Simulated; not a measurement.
# HCl, PBE: a self-consistent calculation at fixed positions

Program: an electronic-structure code (development build), plane waves with its own PAW datasets. The cell matches entry 9014578 of the Crystallography Open Database, at 0.968 times its volume per atom.

## Input

Lengths are in Å, energies in eV and positions fractional. Keys for the starting density, mixing and convergence are left out.

```yaml
crystal:
  lattice:
    - [0.0, 2.71139, 2.71139]
    - [2.71139, 0.0, 2.71139]
    - [2.71139, 2.71139, 0.0]
  atoms:
    - { symbol: H, position: [0.0, 0.0, 0.0] }
    - { symbol: Cl, position: [0.5, 0.5, 0.5] }
kpoints:
  mp_grid: { grid: [6, 6, 6], shift: [0.0, 0.0, 0.0] }
magnetization:
  spin_polarized: false
scf:
  occupations: { method: fermi_dirac }
  lower_state_search: "off"
hamiltonian:
  pseudopotentials: { kind: paw }
  xc: pbe
basis:
  ecutwfc: 420
```

## Result

- Free energy: -1093.1011 eV per cell, -546.5505 eV per atom (its zero depends on the PAW datasets)
- Energy extrapolated to zero smearing: -1093.0926 eV per cell
- Valence electrons: 8
- k-points at the start of the run: 16
- Spin: not polarised

Electrons near each atom are the smooth valence density's integral over a sphere (radii in Å: H 0.66, Cl 1.28). The spheres may overlap, only waves up to 11 Å⁻¹ are summed, and the values aren't ionic charges.

| Atom | Electrons |
|---|---|
| H 1 | 0.30 |
| Cl 2 | 5.93 |

Long-wave Fourier components of the smooth valence density, as its integral over the cell times exp(-iG·r), in electrons:

| h k l | d, Å | Re | Im |
|---|---|---|---|
| 0 0 1 | 3.131 | -3.20 | 0.00 |
| 0 1 0 | 3.131 | -3.20 | 0.00 |
| 1 0 0 | 3.131 | -3.20 | 0.00 |
| 1 1 1 | 3.131 | -3.20 | 0.00 |
| 0 1 1 | 2.711 | 3.26 | 0.00 |
| 1 0 1 | 2.711 | 3.26 | 0.00 |
| 1 1 0 | 2.711 | 3.26 | 0.00 |
| 0 1 -1 | 1.917 | 1.36 | 0.00 |
| 1 0 -1 | 1.917 | 1.36 | 0.00 |
| 1 1 2 | 1.917 | 1.36 | 0.00 |
| 1 2 1 | 1.917 | 1.36 | 0.00 |
| 1 -1 0 | 1.917 | 1.36 | 0.00 |
| 2 1 1 | 1.917 | 1.36 | 0.00 |
| 0 1 2 | 1.635 | -0.39 | 0.00 |

This state isn't known to be the ground state.
